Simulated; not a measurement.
# MgPbLi2, r2SCAN: a self-consistent calculation at fixed positions

Program: an electronic-structure code (development build), plane waves with its own PAW datasets. The cell matches entry 1522014 of the Crystallography Open Database, at 0.985 times its volume per atom.

## Input

Lengths are in Å, energies in eV and positions fractional. Keys for the starting density, mixing and convergence are left out.

```yaml
crystal:
  lattice:
    - [0.0, 3.37315693, 3.37315693]
    - [3.37315693, 0.0, 3.37315693]
    - [3.37315693, 3.37315693, 0.0]
  atoms:
    - { symbol: Mg, position: [0.0, 0.0, 0.0] }
    - { symbol: Pb, position: [0.5, 0.5, 0.5] }
    - { symbol: Li, position: [0.25, 0.25, 0.25] }
    - { symbol: Li, position: [0.75, 0.75, 0.75] }
kpoints:
  mp_grid: { grid: [5, 5, 5], shift: [0.0, 0.0, 0.0] }
magnetization:
  spin_polarized: false
scf:
  occupations: { method: fermi_dirac }
  lower_state_search: "off"
hamiltonian:
  pseudopotentials: { kind: paw }
  xc: r2scan
basis:
  ecutwfc: 500
```

## Result

- Free energy: -14258.7419 eV per cell, -3564.6855 eV per atom (its zero depends on the PAW datasets)
- Energy extrapolated to zero smearing: -14258.7206 eV per cell
- Valence electrons: 30
- k-points at the start of the run: 10
- Spin: not polarised

Electrons near each atom are the smooth valence density's integral over a sphere (radii in Å: Mg 1.40, Pb 1.40, Li 1.40). The spheres may overlap, only waves up to 11 Å⁻¹ are summed, and the values aren't ionic charges.

| Atom | Electrons |
|---|---|
| Mg 1 | 8.80 |
| Pb 2 | 12.15 |
| Li 3 | 2.73 |
| Li 4 | 2.73 |

Long-wave Fourier components of the smooth valence density, as its integral over the cell times exp(-iG·r), in electrons:

| h k l | d, Å | Re | Im |
|---|---|---|---|
| 0 1 0 | 3.895 | -1.67 | 0.00 |
| 1 0 0 | 3.895 | -1.67 | 0.00 |
| 1 1 1 | 3.895 | -1.67 | 0.00 |
| 0 0 1 | 3.895 | -1.67 | 0.00 |
| 1 1 0 | 3.373 | 11.9 | 0.00 |
| 0 1 1 | 3.373 | 11.9 | 0.00 |
| 1 0 1 | 3.373 | 11.9 | 0.00 |
| 0 1 -1 | 2.385 | 15.1 | 0.00 |
| 1 0 -1 | 2.385 | 15.1 | 0.00 |
| 1 -1 0 | 2.385 | 15.1 | 0.00 |
| 1 2 1 | 2.385 | 15.1 | 0.00 |
| 2 1 1 | 2.385 | 15.1 | 0.00 |
| 1 1 2 | 2.385 | 15.1 | 0.00 |
| 0 2 1 | 2.034 | 1.50 | 0.00 |

This state isn't known to be the ground state.
